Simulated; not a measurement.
# Rb3F6Hg, PBE: a self-consistent calculation at fixed positions

Program: an electronic-structure code (development build), plane waves with its own PAW datasets. The cell is a known structure type with other elements put in, then strained and with its atoms displaced. It was generated, and needn't be a real material.

## Input

Lengths are in Å, energies in eV and positions fractional. Keys for the starting density, mixing and convergence are left out.

```yaml
crystal:
  lattice:
    - [0.038251, 6.290377, 0.035458]
    - [6.612249, 0.038251, -0.003098]
    - [3.327488, 3.138712, -4.769951]
  atoms:
    - { symbol: Rb, position: [0.511206, 0.518099, 0.998888] }
    - { symbol: F, position: [0.210054, 0.195676, 0.584462] }
    - { symbol: F, position: [0.790185, 0.788097, 0.400508] }
    - { symbol: Rb, position: [0.741695, 0.254359, 0.505872] }
    - { symbol: Rb, position: [0.258067, 0.747614, 0.464293] }
    - { symbol: F, position: [0.004662, 0.286364, 0.026842] }
    - { symbol: F, position: [0.279679, 0.022843, 0.980544] }
    - { symbol: F, position: [0.991, 0.699227, 0.016449] }
    - { symbol: F, position: [0.71419, 0.023493, 0.961261] }
    - { symbol: Hg, position: [0.996142, 0.004292, 0.998417] }
kpoints:
  mp_grid: { grid: [4, 4, 4], shift: [0.0, 0.0, 0.0] }
magnetization:
  spin_polarized: false
scf:
  occupations: { method: fermi_dirac }
  lower_state_search: "off"
hamiltonian:
  pseudopotentials: { kind: paw }
  xc: pbe
basis:
  ecutwfc: 420
```

## Result

- Free energy: -28464.6122 eV per cell, -2846.4612 eV per atom (its zero depends on the PAW datasets)
- Energy extrapolated to zero smearing: -28464.5578 eV per cell
- Valence electrons: 89
- k-points at the start of the run: 36
- Spin: not polarised

Electrons near each atom are the smooth valence density's integral over a sphere (radii in Å: Rb 1.40, F 0.96, Hg 1.40). The spheres may overlap, only waves up to 11 Å⁻¹ are summed, and the values aren't ionic charges.

| Atom | Electrons |
|---|---|
| Rb 1 | 7.44 |
| F 2 | 6.75 |
| F 3 | 6.78 |
| Rb 4 | 7.50 |
| Rb 5 | 7.46 |
| F 6 | 6.75 |
| F 7 | 6.92 |
| F 8 | 6.75 |
| F 9 | 6.78 |
| Hg 10 | 20.18 |

Long-wave Fourier components of the smooth valence density, as its integral over the cell times exp(-iG·r), in electrons:

| h k l | d, Å | Re | Im |
|---|---|---|---|
| 0 1 1 | 5.443 | 25.1 | 1.89 |
| 0 1 0 | 5.438 | 23.1 | -1.64 |
| 1 0 0 | 5.283 | 23.3 | 1.06 |
| 1 0 1 | 5.230 | 23.0 | -1.24 |
| 0 0 1 | 4.786 | 24.6 | -0.89 |
| 1 1 1 | 4.584 | 14.7 | -0.59 |
| 1 -1 0 | 4.530 | 16.9 | 0.00 |
| 1 1 0 | 3.323 | 11.4 | -1.35 |
| 0 2 1 | 3.306 | 40.5 | 0.07 |
| 1 -1 -1 | 3.304 | 12.4 | 0.66 |
| 1 1 2 | 3.299 | 9.52 | -0.22 |
| 1 -1 1 | 3.276 | 12.4 | 1.39 |
| 2 0 1 | 3.145 | 38.9 | -1.87 |
| 0 1 2 | 2.875 | 4.60 | 1.85 |

This state isn't known to be the ground state.
